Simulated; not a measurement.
# SbNb, PBE: a self-consistent calculation at fixed positions

Program: an electronic-structure code (development build), plane waves with its own PAW datasets. The cell is a known structure type with other elements put in, then strained and with its atoms displaced. It was generated, and needn't be a real material.

## Input

Lengths are in Å, energies in eV and positions fractional. Keys for the starting density, mixing and convergence are left out.

```yaml
crystal:
  lattice:
    - [3.442378, 0.001053, -0.010686]
    - [0.001053, 3.439853, 0.01192]
    - [-0.011929, 0.013306, 3.780471]
  atoms:
    - { symbol: Sb, position: [0.459956, 0.489021, 0.448758] }
    - { symbol: Nb, position: [0.124976, 0.088897, 0.048351] }
kpoints:
  mp_grid: { grid: [5, 5, 5], shift: [0.0, 0.5, 0.5] }
magnetization:
  spin_polarized: false
scf:
  occupations: { method: gaussian, width: 0.0493 }
  lower_state_search: "off"
hamiltonian:
  pseudopotentials: { kind: paw }
  xc: pbe
basis:
  ecutwfc: 420
```

## Result

- Free energy: -11035.0716 eV per cell, -5517.5358 eV per atom (its zero depends on the PAW datasets)
- Energy extrapolated to zero smearing: -11035.0704 eV per cell
- Valence electrons: 28
- k-points at the start of the run: 63
- Spin: not polarised

Electrons near each atom are the smooth valence density's integral over a sphere (radii in Å: Sb 1.40, Nb 1.40). The spheres may overlap, only waves up to 11 Å⁻¹ are summed, and the values aren't ionic charges.

| Atom | Electrons |
|---|---|
| Sb 1 | 13.44 |
| Nb 2 | 11.44 |

Long-wave Fourier components of the smooth valence density, as its integral over the cell times exp(-iG·r), in electrons:

| h k l | d, Å | Re | Im |
|---|---|---|---|
| 0 0 1 | 3.780 | -1.91 | -5.92 |
| 1 0 0 | 3.442 | -4.09 | -8.05 |
| 0 1 0 | 3.440 | -3.28 | -4.85 |
| 1 0 -1 | 2.553 | 12.6 | -3.13 |
| 0 1 1 | 2.553 | 10.5 | -1.27 |
| 1 0 1 | 2.537 | 8.81 | -0.69 |
| 0 1 -1 | 2.535 | 12.7 | -3.27 |
| 1 1 0 | 2.434 | 8.00 | -2.66 |
| 1 -1 0 | 2.432 | 12.3 | 0.15 |
| 1 -1 -1 | 2.054 | -2.04 | 1.10 |
| 1 1 1 | 2.047 | -5.04 | -7.30 |
| 1 1 -1 | 2.046 | -4.01 | -3.36 |
| 1 -1 1 | 2.037 | -1.88 | -4.81 |
| 0 0 2 | 1.890 | 7.05 | 1.34 |

This state isn't known to be the ground state.
